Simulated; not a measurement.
# Sn4Co2, PBE: a self-consistent calculation at fixed positions

Program: an electronic-structure code (development build), plane waves with its own PAW datasets. The cell is disordered. It was generated, and needn't be a real material.

## Input

Lengths are in Å, energies in eV and positions fractional. Keys for the starting density, mixing and convergence are left out.

```yaml
crystal:
  lattice:
    - [4.799315, 0.265503, -0.11961]
    - [-0.734035, 5.071835, -0.525398]
    - [-0.066372, -0.795676, 4.740456]
  atoms:
    - { symbol: Sn, position: [0.427931, 0.75146, 0.337795] }
    - { symbol: Sn, position: [0.679166, 0.174214, 0.767304] }
    - { symbol: Sn, position: [0.840937, 0.424934, 0.36468] }
    - { symbol: Sn, position: [0.302279, 0.19827, 0.166063] }
    - { symbol: Co, position: [0.289502, 0.526395, 0.762703] }
    - { symbol: Co, position: [0.833404, 0.704008, 0.969835] }
kpoints:
  mp_grid: { grid: [4, 4, 4], shift: [0.0, 0.0, 0.5] }
magnetization:
  spin_polarized: false
scf:
  occupations: { method: fermi_dirac }
  lower_state_search: "off"
hamiltonian:
  pseudopotentials: { kind: paw }
  xc: pbe
basis:
  ecutwfc: 420
```

## Result

- Free energy: -34344.1365 eV per cell, -5724.0228 eV per atom (its zero depends on the PAW datasets)
- Energy extrapolated to zero smearing: -34344.0200 eV per cell
- Valence electrons: 90
- k-points at the start of the run: 32
- Spin: not polarised

Electrons near each atom are the smooth valence density's integral over a sphere (radii in Å: Sn 1.40, Co 1.39). The spheres may overlap, only waves up to 11 Å⁻¹ are summed, and the values aren't ionic charges.

| Atom | Electrons |
|---|---|
| Sn 1 | 12.55 |
| Sn 2 | 12.49 |
| Sn 3 | 12.58 |
| Sn 4 | 12.52 |
| Co 5 | 16.54 |
| Co 6 | 16.49 |

Long-wave Fourier components of the smooth valence density, as its integral over the cell times exp(-iG·r), in electrons:

| h k l | d, Å | Re | Im |
|---|---|---|---|
| 0 1 0 | 4.947 | -20.3 | 2.64 |
| 1 0 0 | 4.778 | -8.38 | 2.40 |
| 0 0 1 | 4.628 | 9.59 | 1.73 |
| 0 1 -1 | 3.945 | 1.93 | 11.9 |
| 1 -1 0 | 3.625 | -3.68 | 1.96 |
| 1 0 -1 | 3.452 | 7.84 | 4.15 |
| 1 1 0 | 3.275 | -8.08 | 5.48 |
| 1 0 1 | 3.210 | 3.30 | 3.90 |
| 1 -1 1 | 3.071 | 5.41 | -14.5 |
| 1 1 -1 | 3.014 | 14.4 | 1.35 |
| 0 1 1 | 3.003 | 2.17 | -0.69 |
| 1 -1 -1 | 2.677 | 27.4 | -8.49 |
| 0 2 0 | 2.473 | -10.8 | -13.8 |
| 0 2 -1 | 2.473 | -21.5 | -25.1 |

This state isn't known to be the ground state.
